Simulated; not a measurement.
# TaF3, r2SCAN: a self-consistent calculation at fixed positions

Program: an electronic-structure code (development build), plane waves with its own PAW datasets. The cell is a known structure type with other elements put in, at an estimated volume, with no exact symmetry. It was generated, and needn't be a real material.

## Input

Lengths are in Å, energies in eV and positions fractional. Keys for the starting density, mixing and convergence are left out.

```yaml
crystal:
  lattice:
    - [3.88108588, -0.03262791, 0.00636102]
    - [-0.03262791, 3.86019264, 0.00110505]
    - [0.00636102, 0.00110505, 3.97741177]
  atoms:
    - { symbol: Ta, position: [0.988993, 0.010286, 0.000291] }
    - { symbol: F, position: [0.500119, 0.005025, 0.011241] }
    - { symbol: F, position: [0.998005, 0.509703, 0.957932] }
    - { symbol: F, position: [0.017178, 0.008152, 0.501546] }
kpoints:
  mp_grid: { grid: [5, 5, 5], shift: [0.5, 0.0, 0.0] }
magnetization:
  spin_polarized: false
scf:
  occupations: { method: cold, width: 0.0233 }
  lower_state_search: "off"
hamiltonian:
  pseudopotentials: { kind: paw }
  xc: r2scan
basis:
  ecutwfc: 500
```

## Result

- Free energy: -12374.5439 eV per cell, -3093.6360 eV per atom (its zero depends on the PAW datasets)
- Energy extrapolated to zero smearing: -12374.5438 eV per cell
- Valence electrons: 34
- k-points at the start of the run: 63
- Spin: not polarised

Electrons near each atom are the smooth valence density's integral over a sphere (radii in Å: Ta 1.40, F 0.96). The spheres may overlap, only waves up to 11 Å⁻¹ are summed, and the values aren't ionic charges.

| Atom | Electrons |
|---|---|
| Ta 1 | 12.18 |
| F 2 | 6.88 |
| F 3 | 6.88 |
| F 4 | 6.84 |

Long-wave Fourier components of the smooth valence density, as its integral over the cell times exp(-iG·r), in electrons:

| h k l | d, Å | Re | Im |
|---|---|---|---|
| 0 0 1 | 3.977 | 14.3 | 1.21 |
| 1 0 0 | 3.881 | 14.4 | 0.00 |
| 0 1 0 | 3.860 | 14.3 | -0.67 |
| 1 0 1 | 2.782 | 0.65 | 2.84 |
| 1 0 -1 | 2.773 | 0.66 | -0.72 |
| 0 1 1 | 2.771 | 0.86 | -1.68 |
| 0 1 -1 | 2.769 | 1.05 | 1.72 |
| 1 -1 0 | 2.760 | 0.74 | -0.03 |
| 1 1 0 | 2.714 | 0.63 | -0.37 |
| 1 -1 1 | 2.269 | -8.79 | -0.42 |
| 1 -1 -1 | 2.265 | -8.95 | 1.23 |
| 1 1 1 | 2.245 | -8.79 | 0.27 |
| 1 1 -1 | 2.239 | -8.70 | 1.90 |
| 0 0 2 | 1.989 | 14.9 | 1.35 |

This state isn't known to be the ground state.
